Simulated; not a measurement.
# SnH6K2O6, PBE: a self-consistent calculation at fixed positions

Program: an electronic-structure code (development build), plane waves with its own PAW datasets. The cell is a slab in vacuum. It was generated, and needn't be a real material.

## Input

Lengths are in Å, energies in eV and positions fractional. Keys for the starting density, mixing and convergence are left out.

```yaml
crystal:
  lattice:
    - [5.632645, 0.0, 0.0]
    - [-0.618947, 13.097007, 0.0]
    - [0.0, 0.0, 16.50455632]
  atoms:
    - { symbol: Sn, position: [0.722265, 0.682533, 0.55002035] }
    - { symbol: H, position: [0.004254, 0.759994, 0.4491082] }
    - { symbol: H, position: [0.045715, 0.23184, 0.47678751] }
    - { symbol: H, position: [0.423682, 0.036815, 0.50628674] }
    - { symbol: H, position: [0.763356, 0.970333, 0.5194005] }
    - { symbol: H, position: [0.72874, 0.497107, 0.48586641] }
    - { symbol: H, position: [0.346121, 0.69369, 0.45676472] }
    - { symbol: K, position: [0.52753, 0.230642, 0.4558194] }
    - { symbol: K, position: [0.242021, 0.501256, 0.51038921] }
    - { symbol: O, position: [0.001934, 0.691822, 0.47320716] }
    - { symbol: O, position: [0.674775, 0.835526, 0.5556366] }
    - { symbol: O, position: [0.26634, 0.053344, 0.52184208] }
    - { symbol: O, position: [0.76708, 0.03785, 0.49479193] }
    - { symbol: O, position: [0.769992, 0.526752, 0.54139596] }
    - { symbol: O, position: [0.495798, 0.678588, 0.4443634] }
kpoints:
  mp_grid: { grid: [3, 2, 1], shift: [0.0, 0.5, 0.0] }
magnetization:
  spin_polarized: false
scf:
  occupations: { method: fermi_dirac }
hamiltonian:
  pseudopotentials: { kind: paw }
  xc: pbe
basis:
  ecutwfc: 420
```

## Result

- Free energy: -12591.1759 eV per cell, -839.4117 eV per atom (its zero depends on the PAW datasets)
- Energy extrapolated to zero smearing: -12590.9889 eV per cell
- Valence electrons: 74
- k-points at the start of the run: 3
- Spin: not polarised

Electrons near each atom are the smooth valence density's integral over a sphere (radii in Å: Sn 1.40, H 0.66, K 1.40, O 0.95). The spheres may overlap, only waves up to 11 Å⁻¹ are summed, and the values aren't ionic charges.

| Atom | Electrons |
|---|---|
| Sn 1 | 12.43 |
| H 2 | 1.02 |
| H 3 | 0.50 |
| H 4 | 1.09 |
| H 5 | 1.03 |
| H 6 | 0.93 |
| H 7 | 1.26 |
| K 8 | 7.79 |
| K 9 | 7.81 |
| O 10 | 5.83 |
| O 11 | 5.39 |
| O 12 | 5.57 |
| O 13 | 5.58 |
| O 14 | 5.76 |
| O 15 | 5.84 |

Long-wave Fourier components of the smooth valence density, as its integral over the cell times exp(-iG·r), in electrons:

| h k l | d, Å | Re | Im |
|---|---|---|---|
| 0 0 1 | 16.505 | -70.6 | 2.95 |
| 0 1 0 | 13.097 | -7.88 | 18.5 |
| 0 1 1 | 10.259 | 2.95 | -17.8 |
| 0 1 -1 | 10.259 | 11.7 | -16.4 |
| 0 0 2 | 8.252 | 61.3 | -5.32 |
| 0 1 2 | 6.982 | 1.99 | 14.7 |
| 0 1 -2 | 6.982 | -13.7 | 12.1 |
| 0 2 0 | 6.548 | -3.30 | -23.2 |
| 0 2 1 | 6.087 | 1.15 | 25.8 |
| 0 2 -1 | 6.087 | 3.48 | 18.7 |
| 1 0 0 | 5.626 | -9.89 | 15.9 |
| 0 0 3 | 5.502 | -47.9 | 6.75 |
| 1 0 1 | 5.325 | 3.89 | -13.4 |
| 1 0 -1 | 5.325 | 14.1 | -15.9 |

This state isn't known to be the ground state.
